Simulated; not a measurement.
# Mo4Li4S8Cd2Ca4O8, BLYP: a self-consistent calculation at fixed positions

Program: an electronic-structure code (development build), plane waves with its own PAW datasets. The cell is a stack of two films. It was generated, and needn't be a real material.

## Input

Lengths are in Å, energies in eV and positions fractional. Keys for the starting density, mixing and convergence are left out.

```yaml
crystal:
  lattice:
    - [6.576571, 0.009396, -0.002395]
    - [0.085629, 6.478866, -0.000788]
    - [-0.004172, -0.001338, 11.398911]
  atoms:
    - { symbol: Mo, position: [0.892718, 0.914843, 0.015119] }
    - { symbol: Mo, position: [0.41501, 0.887715, 0.004735] }
    - { symbol: Li, position: [0.59314, 0.405288, 0.269282] }
    - { symbol: Li, position: [0.13629, 0.382595, 0.223373] }
    - { symbol: Mo, position: [0.652764, 0.876019, 0.21617] }
    - { symbol: Mo, position: [0.134113, 0.912024, 0.310257] }
    - { symbol: S, position: [0.353871, 0.163303, 0.310922] }
    - { symbol: S, position: [0.419997, 0.625017, 0.192982] }
    - { symbol: S, position: [0.627605, 0.177044, 0.085545] }
    - { symbol: S, position: [0.143155, 0.627851, 0.413205] }
    - { symbol: S, position: [0.795883, 0.146565, 0.305667] }
    - { symbol: S, position: [0.934333, 0.63624, 0.177911] }
    - { symbol: S, position: [0.124276, 0.12009, 0.095019] }
    - { symbol: S, position: [0.630209, 0.657267, 0.39559] }
    - { symbol: Li, position: [0.846718, 0.417169, 0.03415] }
    - { symbol: Li, position: [0.878197, 0.412385, 0.483828] }
    - { symbol: Cd, position: [0.739515, 0.140199, 0.684153] }
    - { symbol: Cd, position: [0.228087, 0.13153, 0.915001] }
    - { symbol: Ca, position: [0.466266, 0.622203, 0.803671] }
    - { symbol: Ca, position: [0.966118, 0.634347, 0.798933] }
    - { symbol: Ca, position: [0.234575, 0.881464, 0.58948] }
    - { symbol: Ca, position: [0.199019, 0.383975, 0.571393] }
    - { symbol: O, position: [0.996286, 0.636864, 0.595887] }
    - { symbol: O, position: [0.013219, 0.121045, 0.57163] }
    - { symbol: O, position: [0.240306, 0.415972, 0.809192] }
    - { symbol: O, position: [0.698123, 0.421578, 0.823491] }
    - { symbol: O, position: [0.444989, 0.651519, 0.583815] }
    - { symbol: O, position: [0.451833, 0.122993, 0.55856] }
    - { symbol: O, position: [0.234771, 0.845372, 0.80394] }
    - { symbol: O, position: [0.721466, 0.832429, 0.818786] }
kpoints:
  mp_grid: { grid: [3, 3, 2], shift: [0.5, 0.5, 0.0] }
magnetization:
  spin_polarized: false
scf:
  occupations: { method: fermi_dirac, width: 0.0114 }
  lower_state_search: "off"
hamiltonian:
  pseudopotentials: { kind: paw }
  xc: blyp
basis:
  ecutwfc: 420
```

## Result

- Free energy: -56334.7621 eV per cell, -1877.8254 eV per atom (its zero depends on the PAW datasets)
- Energy extrapolated to zero smearing: -56334.7548 eV per cell
- Valence electrons: 244
- k-points at the start of the run: 10
- Spin: not polarised

Electrons near each atom are the smooth valence density's integral over a sphere (radii in Å: Mo 1.40, Li 1.40, S 1.32, Cd 1.40, Ca 1.40, O 0.95). The spheres may overlap, only waves up to 11 Å⁻¹ are summed, and the values aren't ionic charges.

| Atom | Electrons |
|---|---|
| Mo 1 | 12.62 |
| Mo 2 | 12.67 |
| Li 3 | 3.90 |
| Li 4 | 3.41 |
| Mo 5 | 12.97 |
| Mo 6 | 12.72 |
| S 7 | 5.53 |
| S 8 | 5.53 |
| S 9 | 5.44 |
| S 10 | 5.54 |
| S 11 | 5.51 |
| S 12 | 5.49 |
| S 13 | 5.80 |
| S 14 | 5.20 |
| Li 15 | 2.95 |
| Li 16 | 2.97 |
| Cd 17 | 18.53 |
| Cd 18 | 19.34 |
| Ca 19 | 9.28 |
| Ca 20 | 8.92 |
| Ca 21 | 9.10 |
| Ca 22 | 8.98 |
| O 23 | 5.61 |
| O 24 | 5.62 |
| O 25 | 5.63 |
| O 26 | 5.58 |
| O 27 | 5.51 |
| O 28 | 5.49 |
| O 29 | 5.62 |
| O 30 | 5.56 |

Long-wave Fourier components of the smooth valence density, as its integral over the cell times exp(-iG·r), in electrons:

| h k l | d, Å | Re | Im |
|---|---|---|---|
| 0 0 1 | 11.399 | 11.6 | 20.6 |
| 1 0 0 | 6.576 | 4.52 | -14.8 |
| 0 1 0 | 6.479 | 37.5 | 12.2 |
| 0 0 2 | 5.699 | -13.3 | -4.67 |
| 1 0 -1 | 5.698 | -11.0 | 1.38 |
| 1 0 1 | 5.694 | -0.48 | 4.37 |
| 0 1 -1 | 5.633 | 8.92 | 15.8 |
| 0 1 1 | 5.632 | 32.9 | -5.34 |
| 1 1 0 | 4.649 | 1.56 | -5.81 |
| 1 -1 0 | 4.582 | -0.11 | 1.16 |
| 1 0 -2 | 4.308 | -11.4 | -24.5 |
| 1 1 -1 | 4.306 | -13.5 | -19.5 |
| 1 0 2 | 4.305 | 25.9 | -25.1 |
| 1 1 1 | 4.304 | -18.1 | -6.71 |

This state isn't known to be the ground state.
